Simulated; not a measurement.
# Cs4Ti2O8, r2SCAN: a self-consistent calculation at fixed positions

Program: an electronic-structure code (development build), plane waves with its own PAW datasets. The cell is a known structure type with other elements put in, at an estimated volume. It was generated, and needn't be a real material.

## Input

Lengths are in Å, energies in eV and positions fractional. Keys for the starting density, mixing and convergence are left out.

```yaml
crystal:
  lattice:
    - [6.810454, 0.0, 0.0]
    - [-3.405227, 5.898031, 0.0]
    - [0.0, 0.0, 8.807071]
  atoms:
    - { symbol: Cs, position: [0.0, 0.0, 0.0] }
    - { symbol: Cs, position: [0.0, 0.0, 0.5] }
    - { symbol: Cs, position: [0.66667, 0.33333, 0.17374] }
    - { symbol: Cs, position: [0.33333, 0.66667, 0.82626] }
    - { symbol: Ti, position: [0.66667, 0.33333, 0.6878] }
    - { symbol: Ti, position: [0.33333, 0.66667, 0.3122] }
    - { symbol: O, position: [0.66667, 0.33333, 0.478] }
    - { symbol: O, position: [0.33333, 0.66667, 0.522] }
    - { symbol: O, position: [0.1852, 0.8148, 0.235] }
    - { symbol: O, position: [0.1852, 0.3704, 0.235] }
    - { symbol: O, position: [0.6296, 0.8148, 0.235] }
    - { symbol: O, position: [0.8148, 0.1852, 0.765] }
    - { symbol: O, position: [0.3704, 0.1852, 0.765] }
    - { symbol: O, position: [0.8148, 0.6296, 0.765] }
kpoints:
  mp_grid: { grid: [3, 3, 2], shift: [0.0, 0.0, 0.0] }
magnetization:
  spin_polarized: false
scf:
  occupations: { method: cold, width: 0.0211 }
  lower_state_search: "off"
hamiltonian:
  pseudopotentials: { kind: paw }
  xc: r2scan
basis:
  ecutwfc: 500
```

## Result

- Free energy: -32304.4003 eV per cell, -2307.4572 eV per atom (its zero depends on the PAW datasets)
- Energy extrapolated to zero smearing: -32304.3998 eV per cell
- Valence electrons: 108
- k-points at the start of the run: 6
- Spin: not polarised

Electrons near each atom are the smooth valence density's integral over a sphere (radii in Å: Cs 1.40, Ti 1.40, O 0.95). The spheres may overlap, only waves up to 11 Å⁻¹ are summed, and the values aren't ionic charges.

| Atom | Electrons |
|---|---|
| Cs 1 | 6.70 |
| Cs 2 | 6.67 |
| Cs 3 | 6.69 |
| Cs 4 | 6.69 |
| Ti 5 | 12.05 |
| Ti 6 | 12.05 |
| O 7 | 5.53 |
| O 8 | 5.53 |
| O 9 | 5.52 |
| O 10 | 5.52 |
| O 11 | 5.52 |
| O 12 | 5.52 |
| O 13 | 5.52 |
| O 14 | 5.52 |

Long-wave Fourier components of the smooth valence density, as its integral over the cell times exp(-iG·r), in electrons:

| h k l | d, Å | Re | Im |
|---|---|---|---|
| 0 0 1 | 8.807 | -9.71 | 0.00 |
| 0 1 0 | 5.898 | -7.94 | 0.00 |
| 1 0 0 | 5.898 | -7.94 | 0.00 |
| 1 -1 0 | 5.898 | -7.94 | 0.00 |
| 0 1 1 | 4.901 | 23.8 | 0.00 |
| 0 1 -1 | 4.901 | -10.6 | 0.00 |
| 1 0 1 | 4.901 | -10.6 | 0.00 |
| 1 0 -1 | 4.901 | 23.8 | 0.00 |
| 1 -1 1 | 4.901 | 23.8 | 0.00 |
| 1 -1 -1 | 4.901 | -10.6 | 0.00 |
| 0 0 2 | 4.404 | -29.8 | 0.00 |
| 0 1 2 | 3.529 | -0.89 | 0.00 |
| 0 1 -2 | 3.529 | 21.1 | 0.00 |
| 1 0 2 | 3.529 | 21.1 | 0.00 |

This state isn't known to be the ground state.
